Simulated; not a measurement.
# NdCo5, r2SCAN: a self-consistent calculation at fixed positions

Program: an electronic-structure code (development build), plane waves with its own PAW datasets. The cell is strained, with displaced atoms. It was generated, and needn't be a real material.

## Input

Lengths are in Å, energies in eV and positions fractional. Keys for the starting density, mixing and convergence are left out.

```yaml
crystal:
  lattice:
    - [2.504139, 4.244974, -0.048546]
    - [-2.550228, 4.271583, 0.002723]
    - [-0.040497, -0.020897, 3.801856]
  atoms:
    - { symbol: Nd, position: [0.014373, 0.942991, 0.001622] }
    - { symbol: Co, position: [0.475938, 0.528904, 0.513288] }
    - { symbol: Co, position: [0.505439, 0.064276, 0.493679] }
    - { symbol: Co, position: [0.949642, 0.507775, 0.523363] }
    - { symbol: Co, position: [0.367975, 0.322724, 0.952364] }
    - { symbol: Co, position: [0.650535, 0.686055, 0.026385] }
kpoints:
  mp_grid: { grid: [4, 4, 5], shift: [0.0, 0.0, 0.0] }
magnetization:
  spin_polarized: false
scf:
  occupations: { method: tetrahedron }
  lower_state_search: standard
hamiltonian:
  pseudopotentials: { kind: paw }
  xc: r2scan
basis:
  ecutwfc: 500
```

## Result

- Free energy: -32997.4358 eV per cell, -5499.5726 eV per atom (its zero depends on the PAW datasets)
- Valence electrons: 99
- k-points at the start of the run: 42
- Spin: not polarised

Electrons near each atom are the smooth valence density's integral over a sphere (radii in Å: Nd 1.40, Co 1.39). The spheres may overlap, only waves up to 11 Å⁻¹ are summed, and the values aren't ionic charges.

| Atom | Electrons |
|---|---|
| Nd 1 | 11.64 |
| Co 2 | 17.22 |
| Co 3 | 17.17 |
| Co 4 | 16.93 |
| Co 5 | 17.27 |
| Co 6 | 17.05 |

Long-wave Fourier components of the smooth valence density, as its integral over the cell times exp(-iG·r), in electrons:

| h k l | d, Å | Re | Im |
|---|---|---|---|
| 0 1 0 | 4.367 | -18.9 | 1.32 |
| 1 0 0 | 4.325 | -24.2 | 3.06 |
| 1 1 0 | 4.258 | -16.5 | 5.47 |
| 0 0 1 | 3.801 | -6.12 | 4.40 |
| 1 0 -1 | 2.889 | -0.02 | -1.63 |
| 0 1 1 | 2.885 | 13.5 | 0.70 |
| 1 1 -1 | 2.851 | 10.3 | 1.15 |
| 0 1 -1 | 2.850 | 3.97 | 8.93 |
| 1 0 1 | 2.822 | 7.71 | -1.87 |
| 1 1 1 | 2.820 | 1.42 | -0.06 |
| 1 -1 0 | 2.527 | 16.0 | -7.41 |
| 1 2 0 | 2.486 | 18.8 | 13.6 |
| 2 1 0 | 2.463 | 15.8 | -14.9 |
| 0 2 0 | 2.183 | 16.3 | -8.88 |

This state isn't known to be the ground state.
